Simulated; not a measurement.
# K2CdSe2O6, r2SCAN: a self-consistent calculation at fixed positions

Program: an electronic-structure code (development build), plane waves with its own PAW datasets. The cell is strained, with displaced atoms. It was generated, and needn't be a real material.

## Input

Lengths are in Å, energies in eV and positions fractional. Keys for the starting density, mixing and convergence are left out.

```yaml
crystal:
  lattice:
    - [5.643648, 0.0153, -0.015525]
    - [-2.808574, 4.886307, 0.000432]
    - [-0.026044, -3.272018, 6.261247]
  atoms:
    - { symbol: K, position: [0.79512, 0.621812, 0.430342] }
    - { symbol: K, position: [0.179005, 0.369436, 0.585585] }
    - { symbol: Cd, position: [0.992966, 0.99647, 0.992364] }
    - { symbol: Se, position: [0.589405, 0.23401, 0.848018] }
    - { symbol: Se, position: [0.418373, 0.785818, 0.135076] }
    - { symbol: O, position: [0.763482, 0.041154, 0.77527] }
    - { symbol: O, position: [0.706294, 0.449735, 0.770037] }
    - { symbol: O, position: [0.265307, 0.027607, 0.762447] }
    - { symbol: O, position: [0.255609, 0.994161, 0.264391] }
    - { symbol: O, position: [0.751461, 0.002205, 0.231954] }
    - { symbol: O, position: [0.241332, 0.508066, 0.249033] }
kpoints:
  mp_grid: { grid: [4, 4, 3], shift: [0.5, 0.5, 0.0] }
magnetization:
  spin_polarized: false
scf:
  occupations: { method: fermi_dirac }
  lower_state_search: "off"
hamiltonian:
  pseudopotentials: { kind: paw }
  xc: r2scan
basis:
  ecutwfc: 500
```

## Result

- Free energy: -25716.1996 eV per cell, -2337.8363 eV per atom (its zero depends on the PAW datasets)
- Energy extrapolated to zero smearing: -25716.1996 eV per cell
- Valence electrons: 106
- k-points at the start of the run: 24
- Spin: not polarised

Electrons near each atom are the smooth valence density's integral over a sphere (radii in Å: K 1.40, Cd 1.40, Se 1.40, O 0.95). The spheres may overlap, only waves up to 11 Å⁻¹ are summed, and the values aren't ionic charges.

| Atom | Electrons |
|---|---|
| K 1 | 7.84 |
| K 2 | 7.85 |
| Cd 3 | 18.71 |
| Se 4 | 18.97 |
| Se 5 | 16.50 |
| O 6 | 5.78 |
| O 7 | 6.33 |
| O 8 | 6.02 |
| O 9 | 5.65 |
| O 10 | 5.91 |
| O 11 | 5.61 |

Long-wave Fourier components of the smooth valence density, as its integral over the cell times exp(-iG·r), in electrons:

| h k l | d, Å | Re | Im |
|---|---|---|---|
| 0 0 1 | 6.256 | 24.3 | 2.30 |
| 0 1 -1 | 4.739 | -0.74 | 1.11 |
| 1 0 0 | 4.734 | -2.48 | 1.44 |
| 1 -1 0 | 4.725 | 3.64 | -0.09 |
| 1 0 -1 | 4.355 | 13.3 | 2.71 |
| 0 1 0 | 4.334 | 21.6 | -3.74 |
| 1 -1 1 | 4.322 | 21.1 | 2.64 |
| 0 1 -2 | 3.392 | -15.9 | 5.14 |
| 1 -1 -1 | 3.387 | -17.3 | 0.53 |
| 1 0 1 | 3.379 | -15.1 | 1.27 |
| 0 0 2 | 3.128 | -12.2 | 3.25 |
| 1 0 -2 | 2.989 | 38.5 | 0.04 |
| 0 1 1 | 2.974 | 45.3 | 0.09 |
| 1 -1 2 | 2.970 | 45.2 | 3.60 |

This state isn't known to be the ground state.
